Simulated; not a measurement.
# Ba2ThCu2S5, PBE0: a self-consistent calculation at fixed positions

Program: an electronic-structure code (development build), plane waves with its own PAW datasets. The cell is a crystal's, with a point defect. It was generated, and needn't be a real material. It carries a charge of -1 e.

## Input

Lengths are in Å, energies in eV and positions fractional. Keys for the starting density, mixing and convergence are left out.

```yaml
crystal:
  lattice:
    - [-0.007481, 4.201866, -0.003767]
    - [6.960054, -2.113257, 0.049833]
    - [-2.828963, 2.113535, -8.737454]
  atoms:
    - { symbol: Ba, position: [0.009167, 0.003771, 0.990268] }
    - { symbol: Ba, position: [0.164494, 0.655082, 0.31045] }
    - { symbol: Th, position: [0.826559, 0.343, 0.69384] }
    - { symbol: Cu, position: [0.548568, 0.832515, 0.718463] }
    - { symbol: Cu, position: [0.428589, 0.19641, 0.30266] }
    - { symbol: S, position: [0.168252, 0.969136, 0.684578] }
    - { symbol: S, position: [0.857468, 0.013754, 0.313148] }
    - { symbol: S, position: [0.372646, 0.716004, 0.939487] }
    - { symbol: S, position: [0.616838, 0.293346, 0.067209] }
    - { symbol: S, position: [0.484735, 0.488126, 0.496812] }
kpoints:
  mp_grid: { grid: [3, 2, 1], shift: [0, 0, 0] }
magnetization:
  spin_polarized: false
scf:
  occupations: { method: fermi_dirac }
hamiltonian:
  pseudopotentials: { kind: paw }
  xc: pbe0
total_charge: -1
basis:
  ecutwfc: 420
```

## Result

The hybrid ran on the mesh above. Its free energy and density were then corrected to a 5×3×2 mesh, by adding the change that a PBE run showed between the two meshes.

- Free energy: -42904.5032 eV per cell, -4290.4503 eV per atom (its zero depends on the PAW datasets)
- Valence electrons: 101
- k-points at the start of the run: 4
- Spin: not polarised

Electrons near each atom are the smooth valence density's integral over a sphere (radii in Å: Ba 1.40, Th 1.40, Cu 1.40, S 1.32). The spheres may overlap, only waves up to 11 Å⁻¹ are summed, and the values aren't ionic charges.

| Atom | Electrons |
|---|---|
| Ba 1 | 7.61 |
| Ba 2 | 7.35 |
| Th 3 | 8.27 |
| Cu 4 | 18.62 |
| Cu 5 | 18.64 |
| S 6 | 5.45 |
| S 7 | 5.38 |
| S 8 | 5.37 |
| S 9 | 5.41 |
| S 10 | 5.43 |

Long-wave Fourier components of the smooth valence density, as the integral over the cell of the density times exp(-iG·r), in electrons:

| h k l | d, Å | Re | Im |
|---|---|---|---|
| 0 0 1 | 8.716 | -7.22 | 2.36 |
| 0 1 0 | 6.604 | 15.9 | -2.54 |
| 0 1 -1 | 6.303 | 29.5 | -0.24 |
| 0 1 1 | 4.612 | -19.6 | 5.45 |
| 0 0 2 | 4.358 | -27.3 | 3.99 |
| 0 1 -2 | 4.314 | -15.8 | -1.81 |
| 1 -1 1 | 3.991 | -25.7 | -4.42 |
| 1 0 0 | 3.982 | -24.6 | -2.71 |
| 1 -1 0 | 3.825 | -3.61 | -1.29 |
| 1 0 1 | 3.822 | -3.92 | -0.01 |
| 0 2 -1 | 3.470 | 30.4 | -3.72 |
| 1 -1 2 | 3.459 | 17.9 | 1.99 |
| 1 0 -1 | 3.449 | 18.9 | 2.50 |
| 0 2 0 | 3.302 | -15.1 | 5.33 |

This state isn't known to be the ground state.
